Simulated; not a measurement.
# I2Nd4Ni4, r2SCAN: a self-consistent calculation at fixed positions

Program: an electronic-structure code (development build), plane waves with its own PAW datasets. The cell is a known structure type with other elements put in, at an estimated volume. It was generated, and needn't be a real material.

## Input

Lengths are in Å, energies in eV and positions fractional. Keys for the starting density, mixing and convergence are left out.

```yaml
crystal:
  lattice:
    - [8.07202, 0.0, 0.0]
    - [0.0, 8.07202, 0.0]
    - [0.0, 0.0, 4.067078]
  atoms:
    - { symbol: I, position: [0.0, 0.0, 0.0] }
    - { symbol: I, position: [0.5, 0.5, 0.0] }
    - { symbol: Nd, position: [0.17621, 0.67621, 0.5] }
    - { symbol: Nd, position: [0.32379, 0.17621, 0.5] }
    - { symbol: Nd, position: [0.82379, 0.32379, 0.5] }
    - { symbol: Nd, position: [0.67621, 0.82379, 0.5] }
    - { symbol: Ni, position: [0.3815, 0.8815, 0.0] }
    - { symbol: Ni, position: [0.1185, 0.3815, 0.0] }
    - { symbol: Ni, position: [0.6185, 0.1185, 0.0] }
    - { symbol: Ni, position: [0.8815, 0.6185, 0.0] }
kpoints:
  mp_grid: { grid: [3, 3, 5], shift: [0.0, 0.0, 0.0] }
magnetization:
  spin_polarized: false
scf:
  occupations: { method: fermi_dirac }
  lower_state_search: standard
hamiltonian:
  pseudopotentials: { kind: paw }
  xc: r2scan
basis:
  ecutwfc: 500
```

## Result

- Free energy: -67809.3217 eV per cell, -6780.9322 eV per atom (its zero depends on the PAW datasets)
- Energy extrapolated to zero smearing: -67808.5347 eV per cell
- Valence electrons: 162
- k-points at the start of the run: 9
- Spin: not polarised

Electrons near each atom are the smooth valence density's integral over a sphere (radii in Å: I 1.40, Nd 1.40, Ni 1.38). The spheres may overlap, only waves up to 11 Å⁻¹ are summed, and the values aren't ionic charges.

| Atom | Electrons |
|---|---|
| I 1 | 15.06 |
| I 2 | 15.06 |
| Nd 3 | 11.49 |
| Nd 4 | 11.49 |
| Nd 5 | 11.49 |
| Nd 6 | 11.49 |
| Ni 7 | 17.38 |
| Ni 8 | 17.38 |
| Ni 9 | 17.38 |
| Ni 10 | 17.38 |

Long-wave Fourier components of the smooth valence density, as its integral over the cell times exp(-iG·r), in electrons:

| h k l | d, Å | Re | Im |
|---|---|---|---|
| 1 1 0 | 5.708 | -16.1 | 0.00 |
| 1 -1 0 | 5.708 | -16.1 | 0.00 |
| 0 0 1 | 4.067 | 51.2 | 0.00 |
| 0 2 0 | 4.036 | 8.73 | 0.00 |
| 2 0 0 | 4.036 | 8.73 | 0.00 |
| 1 2 0 | 3.610 | 17.2 | 0.00 |
| 1 -2 0 | 3.610 | -17.2 | 0.00 |
| 2 1 0 | 3.610 | -17.2 | 0.00 |
| 2 -1 0 | 3.610 | 17.2 | 0.00 |
| 1 1 1 | 3.312 | -3.06 | 0.00 |
| 1 1 -1 | 3.312 | -3.06 | 0.00 |
| 1 -1 1 | 3.312 | -3.06 | 0.00 |
| 1 -1 -1 | 3.312 | -3.06 | 0.00 |
| 0 2 1 | 2.865 | 38.6 | 0.00 |

This state isn't known to be the ground state.
